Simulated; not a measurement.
# Mn2VO2Na, PBE: a self-consistent calculation at fixed positions

Program: an electronic-structure code (development build), plane waves with its own PAW datasets. The cell is a crystal's, with a point defect. It was generated, and needn't be a real material.

## Input

Lengths are in Å, energies in eV and positions fractional. Keys for the starting density, mixing and convergence are left out.

```yaml
crystal:
  lattice:
    - [2.8786, 5.076869, -0.052329]
    - [-2.906676, 5.093078, 0.016868]
    - [-0.04653, -0.013767, 3.850551]
  atoms:
    - { symbol: Mn, position: [0.346649, 0.316933, 0.520467] }
    - { symbol: Mn, position: [0.656615, 0.665587, 0.506939] }
    - { symbol: V, position: [0.007972, 0.010452, 0.001771] }
    - { symbol: O, position: [0.499925, 0.518926, 0.015851] }
    - { symbol: O, position: [0.492494, 0.000299, 0.989344] }
    - { symbol: Na, position: [0.004672, 0.485794, 0.984387] }
kpoints:
  mp_grid: { grid: [4, 4, 5], shift: [0.5, 0.0, 0.0] }
magnetization:
  spin_polarized: false
scf:
  occupations: { method: fermi_dirac }
  lower_state_search: "off"
hamiltonian:
  pseudopotentials: { kind: paw }
  xc: pbe
basis:
  ecutwfc: 420
```

## Result

- Free energy: -13316.9667 eV per cell, -2219.4945 eV per atom (its zero depends on the PAW datasets)
- Energy extrapolated to zero smearing: -13316.5671 eV per cell
- Valence electrons: 64
- k-points at the start of the run: 40
- Spin: not polarised

Electrons near each atom are the smooth valence density's integral over a sphere (radii in Å: Mn 1.40, V 1.40, O 0.95, Na 1.40). The spheres may overlap, only waves up to 11 Å⁻¹ are summed, and the values aren't ionic charges.

| Atom | Electrons |
|---|---|
| Mn 1 | 13.76 |
| Mn 2 | 13.77 |
| V 3 | 11.35 |
| O 4 | 5.35 |
| O 5 | 5.36 |
| Na 6 | 8.61 |

Long-wave Fourier components of the smooth valence density, as its integral over the cell times exp(-iG·r), in electrons:

| h k l | d, Å | Re | Im |
|---|---|---|---|
| 1 1 0 | 5.085 | -9.56 | -3.18 |
| 0 1 0 | 5.040 | -8.89 | -1.44 |
| 1 0 0 | 5.015 | -6.76 | -0.89 |
| 0 0 1 | 3.850 | 3.32 | 2.48 |
| 1 0 -1 | 3.090 | 16.9 | -0.74 |
| 0 1 1 | 3.085 | 12.3 | -0.95 |
| 1 1 -1 | 3.080 | 12.4 | 0.81 |
| 1 1 1 | 3.059 | 10.8 | -3.97 |
| 0 1 -1 | 3.034 | 10.3 | 0.64 |
| 1 0 1 | 3.018 | 18.2 | -1.31 |
| 1 2 0 | 2.932 | 26.1 | 2.41 |
| 2 1 0 | 2.917 | 21.6 | 0.05 |
| 1 -1 0 | 2.892 | 21.4 | -0.12 |
| 2 2 0 | 2.542 | 10.8 | -2.43 |

This state isn't known to be the ground state.
